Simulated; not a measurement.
# Mo6NaSe8, a composed functional: a self-consistent calculation at fixed positions

Program: an electronic-structure code (development build), plane waves with its own PAW datasets. The cell is a crystal's, with a point defect. It was generated, and needn't be a real material.

## Input

Lengths are in Å, energies in eV and positions fractional. Keys for the starting density, mixing and convergence are left out.

```yaml
crystal:
  lattice:
    - [4.970181, 2.848584, 3.978242]
    - [-4.87517, 2.781343, 3.909382]
    - [-0.010727, -5.553672, 3.889859]
  atoms:
    - { symbol: Mo, position: [0.420257, 0.550468, 0.22787] }
    - { symbol: Mo, position: [0.23001, 0.404728, 0.556443] }
    - { symbol: Mo, position: [0.553718, 0.219512, 0.446178] }
    - { symbol: Mo, position: [0.616567, 0.443185, 0.763806] }
    - { symbol: Na, position: [0.767566, 0.582785, 0.443043] }
    - { symbol: Mo, position: [0.42256, 0.757353, 0.582331] }
    - { symbol: Mo, position: [0.974313, 0.99175, 0.006579] }
    - { symbol: Se, position: [0.755538, 0.387427, 0.118298] }
    - { symbol: Se, position: [0.144748, 0.782777, 0.382133] }
    - { symbol: Se, position: [0.361081, 0.115664, 0.755255] }
    - { symbol: Se, position: [0.232811, 0.620741, 0.881157] }
    - { symbol: Se, position: [0.873176, 0.244902, 0.646664] }
    - { symbol: Se, position: [0.625537, 0.881561, 0.261471] }
    - { symbol: Se, position: [0.232475, 0.234995, 0.24719] }
    - { symbol: Se, position: [0.769911, 0.751436, 0.779974] }
kpoints:
  mp_grid: { grid: [3, 3, 3], shift: [0.0, 0.5, 0.5] }
magnetization:
  spin_polarized: false
scf:
  occupations: { method: fermi_dirac }
  lower_state_search: "off"
hamiltonian:
  pseudopotentials: { kind: paw }
  xc:
    exchange: { pbe: { weight: 1.0, kappa: 0.703, mu: 0.2526 } }
    correlation: pbesol
total_charge: 1
basis:
  ecutwfc: 420
```

## Result

- Free energy: -75322.5320 eV per cell, -5021.5021 eV per atom (its zero depends on the PAW datasets)
- Energy extrapolated to zero smearing: -75322.3104 eV per cell
- Valence electrons: 220
- k-points at the start of the run: 14
- Spin: not polarised

Electrons near each atom are the smooth valence density's integral over a sphere (radii in Å: Mo 1.40, Na 1.40, Se 1.40). The spheres may overlap, only waves up to 11 Å⁻¹ are summed, and the values aren't ionic charges.

| Atom | Electrons |
|---|---|
| Mo 1 | 12.56 |
| Mo 2 | 12.71 |
| Mo 3 | 12.64 |
| Mo 4 | 12.78 |
| Na 5 | 8.84 |
| Mo 6 | 12.67 |
| Mo 7 | 12.04 |
| Se 8 | 14.97 |
| Se 9 | 15.07 |
| Se 10 | 15.04 |
| Se 11 | 14.99 |
| Se 12 | 15.12 |
| Se 13 | 15.00 |
| Se 14 | 15.20 |
| Se 15 | 15.14 |

Long-wave Fourier components of the smooth valence density, as its integral over the cell times exp(-iG·r), in electrons:

| h k l | d, Å | Re | Im |
|---|---|---|---|
| 1 0 0 | 6.973 | -22.9 | -3.19 |
| 0 1 0 | 6.839 | -20.5 | -1.89 |
| 0 0 1 | 6.780 | -22.2 | 4.49 |
| 1 -1 0 | 4.922 | 9.62 | -1.11 |
| 1 0 -1 | 4.882 | 20.5 | 5.61 |
| 1 1 0 | 4.845 | 10.9 | -2.17 |
| 1 0 1 | 4.841 | 9.35 | 12.3 |
| 0 1 -1 | 4.825 | 2.90 | 7.31 |
| 0 1 1 | 4.805 | 3.95 | -0.21 |
| 1 -1 -1 | 3.989 | 8.57 | 3.71 |
| 1 -1 1 | 3.977 | 17.8 | -5.19 |
| 1 1 -1 | 3.958 | 8.17 | 0.64 |
| 1 1 1 | 3.925 | 15.0 | 0.51 |
| 2 0 0 | 3.487 | -41.5 | 1.59 |

This state isn't known to be the ground state.
